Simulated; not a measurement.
# Y2Pd4Sn2Pb2Te2, r2SCAN: a self-consistent calculation at fixed positions

Program: an electronic-structure code (development build), plane waves with its own PAW datasets. The cell is a stack of two films. It was generated, and needn't be a real material.

## Input

Lengths are in Å, energies in eV and positions fractional. Keys for the starting density, mixing and convergence are left out.

```yaml
crystal:
  lattice:
    - [4.677388, -0.02852, 0.002573]
    - [2.363393, -4.072003, -0.027491]
    - [0.008703, 0.112384, 16.00432]
  atoms:
    - { symbol: "Y", position: [0.295326, 0.167904, 0.16055] }
    - { symbol: "Y", position: [0.634157, 0.48504, 0.395042] }
    - { symbol: Pd, position: [0.987387, 0.773951, 0.09097] }
    - { symbol: Pd, position: [0.28525, 0.182311, 0.352268] }
    - { symbol: Pd, position: [0.639624, 0.435139, 0.223878] }
    - { symbol: Pd, position: [0.027783, 0.799252, 0.478067] }
    - { symbol: Sn, position: [0.646615, 0.503137, 0.031124] }
    - { symbol: Sn, position: [0.906231, 0.829512, 0.293164] }
    - { symbol: Pb, position: [0.029836, 0.101208, 0.703671] }
    - { symbol: Pb, position: [0.400779, 0.41513, 0.921865] }
    - { symbol: Te, position: [0.38793, 0.440344, 0.582992] }
    - { symbol: Te, position: [0.694929, 0.800434, 0.815635] }
kpoints:
  mp_grid: { grid: [5, 5, 2], shift: [0.5, 0.0, 0.5] }
magnetization:
  spin_polarized: false
scf:
  occupations: { method: fermi_dirac }
  lower_state_search: "off"
hamiltonian:
  pseudopotentials: { kind: paw }
  xc: r2scan
basis:
  ecutwfc: 500
```

## Result

- Free energy: -85573.8589 eV per cell, -7131.1549 eV per atom (its zero depends on the PAW datasets)
- Energy extrapolated to zero smearing: -85573.7681 eV per cell
- Valence electrons: 182
- k-points at the start of the run: 25
- Spin: not polarised

Electrons near each atom are the smooth valence density's integral over a sphere (radii in Å: Y 1.40, Pd 1.40, Sn 1.40, Pb 1.40, Te 1.40). The spheres may overlap, only waves up to 11 Å⁻¹ are summed, and the values aren't ionic charges.

| Atom | Electrons |
|---|---|
| Y 1 | 8.93 |
| Y 2 | 9.01 |
| Pd 3 | 17.35 |
| Pd 4 | 17.44 |
| Pd 5 | 17.44 |
| Pd 6 | 17.39 |
| Sn 7 | 12.65 |
| Sn 8 | 12.39 |
| Pb 9 | 11.86 |
| Pb 10 | 12.28 |
| Te 11 | 14.20 |
| Te 12 | 14.10 |

Long-wave Fourier components of the smooth valence density, as its integral over the cell times exp(-iG·r), in electrons:

| h k l | d, Å | Re | Im |
|---|---|---|---|
| 0 0 1 | 16.003 | -2.56 | -33.4 |
| 0 0 2 | 8.002 | -4.43 | 3.96 |
| 0 0 3 | 5.334 | 0.76 | -7.53 |
| 1 1 0 | 4.074 | 13.9 | 24.7 |
| 0 1 0 | 4.057 | -17.4 | 7.58 |
| 1 0 0 | 4.031 | 0.29 | 3.92 |
| 0 0 4 | 4.001 | -3.04 | -13.7 |
| 1 1 -1 | 3.954 | -7.03 | -6.39 |
| 0 1 -1 | 3.946 | -6.89 | -0.57 |
| 1 1 1 | 3.942 | -2.22 | -7.33 |
| 0 1 1 | 3.920 | -14.1 | 12.1 |
| 1 0 1 | 3.916 | -7.84 | 15.2 |
| 1 0 -1 | 3.901 | -12.8 | 21.7 |
| 0 1 -2 | 3.639 | -18.1 | 7.75 |

This state isn't known to be the ground state.
